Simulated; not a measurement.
# Ce4As4Au4, a composed functional: a self-consistent calculation at fixed positions

Program: an electronic-structure code (development build), plane waves with its own PAW datasets. The cell is a known structure type with other elements put in, then strained and with its atoms displaced. It was generated, and needn't be a real material.

## Input

Lengths are in Å, energies in eV and positions fractional. Keys for the starting density, mixing and convergence are left out.

```yaml
crystal:
  lattice:
    - [4.416975, 0.057351, -0.052698]
    - [-2.158815, 3.747775, 0.044538]
    - [-0.18999, 0.075722, 16.447886]
  atoms:
    - { symbol: Ce, position: [0.97255, 0.010452, 0.000112] }
    - { symbol: Ce, position: [0.037611, 0.02121, 0.497597] }
    - { symbol: As, position: [0.338271, 0.672097, 0.115587] }
    - { symbol: As, position: [0.619105, 0.260101, 0.610261] }
    - { symbol: As, position: [0.353378, 0.627718, 0.39355] }
    - { symbol: As, position: [0.707562, 0.345638, 0.877282] }
    - { symbol: Au, position: [0.668294, 0.313859, 0.159513] }
    - { symbol: Au, position: [0.326216, 0.733496, 0.658325] }
    - { symbol: Au, position: [0.617203, 0.285336, 0.35479] }
    - { symbol: Au, position: [0.300309, 0.67371, 0.832284] }
    - { symbol: Ce, position: [0.027134, 0.029212, 0.257152] }
    - { symbol: Ce, position: [0.986782, 0.011186, 0.756874] }
kpoints:
  mp_grid: { grid: [5, 5, 2], shift: [0.5, 0.5, 0.5] }
magnetization:
  spin_polarized: false
scf:
  occupations: { method: methfessel_paxton, width: 0.0464 }
  lower_state_search: "off"
hamiltonian:
  pseudopotentials: { kind: paw }
  xc: { exchange: { rpw86: 0.11, pbe: 0.89 }, correlation: pbe }
basis:
  ecutwfc: 420
```

## Result

- Free energy: -98406.0959 eV per cell, -8200.5080 eV per atom (its zero depends on the PAW datasets)
- Energy extrapolated to zero smearing: -98406.0962 eV per cell
- Valence electrons: 184
- k-points at the start of the run: 25
- Spin: not polarised

Electrons near each atom are the smooth valence density's integral over a sphere (radii in Å: Ce 1.40, As 1.40, Au 1.40). The spheres may overlap, only waves up to 11 Å⁻¹ are summed, and the values aren't ionic charges.

| Atom | Electrons |
|---|---|
| Ce 1 | 9.25 |
| Ce 2 | 9.32 |
| As 3 | 14.15 |
| As 4 | 14.53 |
| As 5 | 14.33 |
| As 6 | 14.26 |
| Au 7 | 18.00 |
| Au 8 | 18.22 |
| Au 9 | 18.09 |
| Au 10 | 18.15 |
| Ce 11 | 9.39 |
| Ce 12 | 9.49 |

Long-wave Fourier components of the smooth valence density, as its integral over the cell times exp(-iG·r), in electrons:

| h k l | d, Å | Re | Im |
|---|---|---|---|
| 0 0 1 | 16.444 | -3.65 | 1.97 |
| 0 0 2 | 8.222 | -20.2 | 2.19 |
| 0 0 3 | 5.481 | -5.81 | -8.29 |
| 0 0 4 | 4.111 | -56.2 | -1.11 |
| 1 0 0 | 3.856 | -27.4 | -5.08 |
| 0 1 0 | 3.775 | -11.9 | -5.72 |
| 1 -1 0 | 3.768 | -33.9 | -0.01 |
| 1 0 -1 | 3.767 | -3.53 | -0.07 |
| 1 0 1 | 3.741 | 22.0 | 11.0 |
| 1 -1 -1 | 3.693 | 7.35 | 13.9 |
| 0 1 1 | 3.688 | -23.6 | 7.31 |
| 0 1 -1 | 3.672 | 13.1 | -0.19 |
| 1 -1 1 | 3.653 | -10.7 | -7.10 |
| 1 0 -2 | 3.512 | 7.80 | -1.24 |

This state isn't known to be the ground state.
